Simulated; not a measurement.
# O4Hg2Cs4, RPBE with spin-orbit coupling: a self-consistent calculation at fixed positions

Program: an electronic-structure code (development build), plane waves with its own PAW datasets. The cell is strained, with displaced atoms. It was generated, and needn't be a real material.

## Input

Lengths are in Å, energies in eV and positions fractional. Keys for the starting density, mixing and convergence are left out.

```yaml
crystal:
  lattice:
    - [-0.019739, 8.524954, 0.030306]
    - [4.286791, -0.009869, 0.00083]
    - [2.137077, 2.101031, -7.271339]
  atoms:
    - { symbol: O, position: [0.066268, 0.134095, 0.736555] }
    - { symbol: O, position: [0.549815, 0.127641, 0.731769] }
    - { symbol: O, position: [0.415939, 0.870494, 0.269239] }
    - { symbol: O, position: [0.917672, 0.859413, 0.282328] }
    - { symbol: Hg, position: [0.0228, 0.042046, 0.97726] }
    - { symbol: Hg, position: [0.480996, 0.042289, 0.008025] }
    - { symbol: Cs, position: [0.159343, 0.365702, 0.302512] }
    - { symbol: Cs, position: [0.676779, 0.322167, 0.333737] }
    - { symbol: Cs, position: [0.328288, 0.665718, 0.677409] }
    - { symbol: Cs, position: [0.836847, 0.639059, 0.722469] }
kpoints:
  mp_grid: { grid: [3, 5, 3], shift: [0.0, 0.0, 0.5] }
magnetization:
  noncollinear: true
  spin_orbit: true
scf:
  occupations: { method: fermi_dirac }
hamiltonian:
  pseudopotentials: { kind: paw_fr }
  xc: rpbe
basis:
  ecutwfc: 420
```

## Result

- Free energy: -52751.0108 eV per cell, -5275.1011 eV per atom (its zero depends on the PAW datasets)
- Energy extrapolated to zero smearing: -52751.0108 eV per cell
- Valence electrons: 100
- k-points at the start of the run: 23
- Spin: spinor wavefunctions, with every site's spin moment under 0.01 μB

Electrons near each atom are the smooth valence density's integral over a sphere (radii in Å: O 0.95, Hg 1.40, Cs 1.40). The spheres may overlap, only waves up to 11 Å⁻¹ are summed, and the values aren't ionic charges.

| Atom | Electrons |
|---|---|
| O 1 | 5.78 |
| O 2 | 5.57 |
| O 3 | 5.62 |
| O 4 | 5.50 |
| Hg 5 | 19.11 |
| Hg 6 | 18.93 |
| Cs 7 | 6.74 |
| Cs 8 | 6.74 |
| Cs 9 | 6.75 |
| Cs 10 | 6.74 |

Long-wave Fourier components of the smooth valence density, as the integral over the cell of the density times exp(-iG·r), in electrons:

| h k l | d, Å | Re | Im |
|---|---|---|---|
| 1 0 0 | 8.197 | 0.77 | -5.28 |
| 0 0 1 | 7.279 | 22.6 | 2.18 |
| 1 0 1 | 6.383 | 0.94 | -1.57 |
| 1 0 -1 | 4.824 | 0.24 | -6.71 |
| 0 1 0 | 4.113 | 32.8 | -7.91 |
| 0 1 1 | 4.112 | 32.5 | -6.39 |
| 2 0 0 | 4.098 | 32.8 | 1.52 |
| 2 0 1 | 4.083 | 32.8 | 3.13 |
| 1 -1 0 | 3.803 | -1.42 | -4.12 |
| 1 1 1 | 3.788 | -0.69 | -2.12 |
| 1 0 2 | 3.728 | -4.85 | 3.83 |
| 0 0 2 | 3.640 | -4.02 | 5.30 |
| 1 -1 -1 | 3.572 | 1.18 | -7.26 |
| 1 1 0 | 3.561 | -1.85 | -3.48 |

This state isn't known to be the ground state.
